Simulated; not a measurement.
# Rb2Br6V2, r2SCAN: a self-consistent calculation at fixed positions

Program: an electronic-structure code (development build), plane waves with its own PAW datasets. The cell is a known structure type with other elements put in, then strained and with its atoms displaced. It was generated, and needn't be a real material.

## Input

Lengths are in Å, energies in eV and positions fractional. Keys for the starting density, mixing and convergence are left out.

```yaml
crystal:
  lattice:
    - [7.150325, -0.059119, 0.110473]
    - [-3.626361, 6.200171, -0.115713]
    - [0.093771, -0.059275, 6.055968]
  atoms:
    - { symbol: Rb, position: [0.343807, 0.662537, 0.742169] }
    - { symbol: Rb, position: [0.665196, 0.359025, 0.272416] }
    - { symbol: Br, position: [0.175867, 0.34377, 0.23543] }
    - { symbol: Br, position: [0.81832, 0.17394, 0.750356] }
    - { symbol: Br, position: [0.679987, 0.844949, 0.255737] }
    - { symbol: Br, position: [0.843202, 0.674823, 0.750838] }
    - { symbol: Br, position: [0.167384, 0.828888, 0.245893] }
    - { symbol: Br, position: [0.316834, 0.164561, 0.743862] }
    - { symbol: V, position: [0.99509, 0.999718, 0.984311] }
    - { symbol: V, position: [0.989622, 0.986996, 0.496989] }
kpoints:
  mp_grid: { grid: [3, 3, 3], shift: [0.0, 0.5, 0.5] }
magnetization:
  spin_polarized: false
scf:
  occupations: { method: fermi_dirac }
  lower_state_search: "off"
hamiltonian:
  pseudopotentials: { kind: paw }
  xc: r2scan
basis:
  ecutwfc: 500
```

## Result

- Free energy: -29158.9233 eV per cell, -2915.8923 eV per atom (its zero depends on the PAW datasets)
- Energy extrapolated to zero smearing: -29158.6569 eV per cell
- Valence electrons: 86
- k-points at the start of the run: 14
- Spin: not polarised

Electrons near each atom are the smooth valence density's integral over a sphere (radii in Å: Rb 1.40, Br 1.40, V 1.40). The spheres may overlap, only waves up to 11 Å⁻¹ are summed, and the values aren't ionic charges.

| Atom | Electrons |
|---|---|
| Rb 1 | 7.45 |
| Rb 2 | 7.45 |
| Br 3 | 6.18 |
| Br 4 | 6.16 |
| Br 5 | 6.25 |
| Br 6 | 6.26 |
| Br 7 | 6.18 |
| Br 8 | 6.25 |
| V 9 | 12.17 |
| V 10 | 12.15 |

Long-wave Fourier components of the smooth valence density, as its integral over the cell times exp(-iG·r), in electrons:

| h k l | d, Å | Re | Im |
|---|---|---|---|
| 1 -1 0 | 6.228 | 22.7 | -0.17 |
| 0 1 0 | 6.169 | 20.3 | 1.59 |
| 1 0 0 | 6.142 | 21.4 | 1.13 |
| 0 0 1 | 6.053 | -1.12 | 1.00 |
| 1 -1 1 | 4.422 | -2.39 | 1.53 |
| 0 1 -1 | 4.363 | 1.81 | -2.30 |
| 1 0 1 | 4.348 | 3.07 | -0.56 |
| 0 1 1 | 4.280 | -1.24 | 0.98 |
| 1 0 -1 | 4.275 | -1.15 | -1.97 |
| 1 -1 -1 | 4.264 | 3.01 | 0.96 |
| 1 -2 0 | 3.590 | 20.8 | -0.04 |
| 2 -1 0 | 3.574 | 21.0 | -0.45 |
| 1 1 0 | 3.540 | 20.9 | 2.05 |
| 1 -2 1 | 3.132 | 1.09 | 1.87 |

This state isn't known to be the ground state.
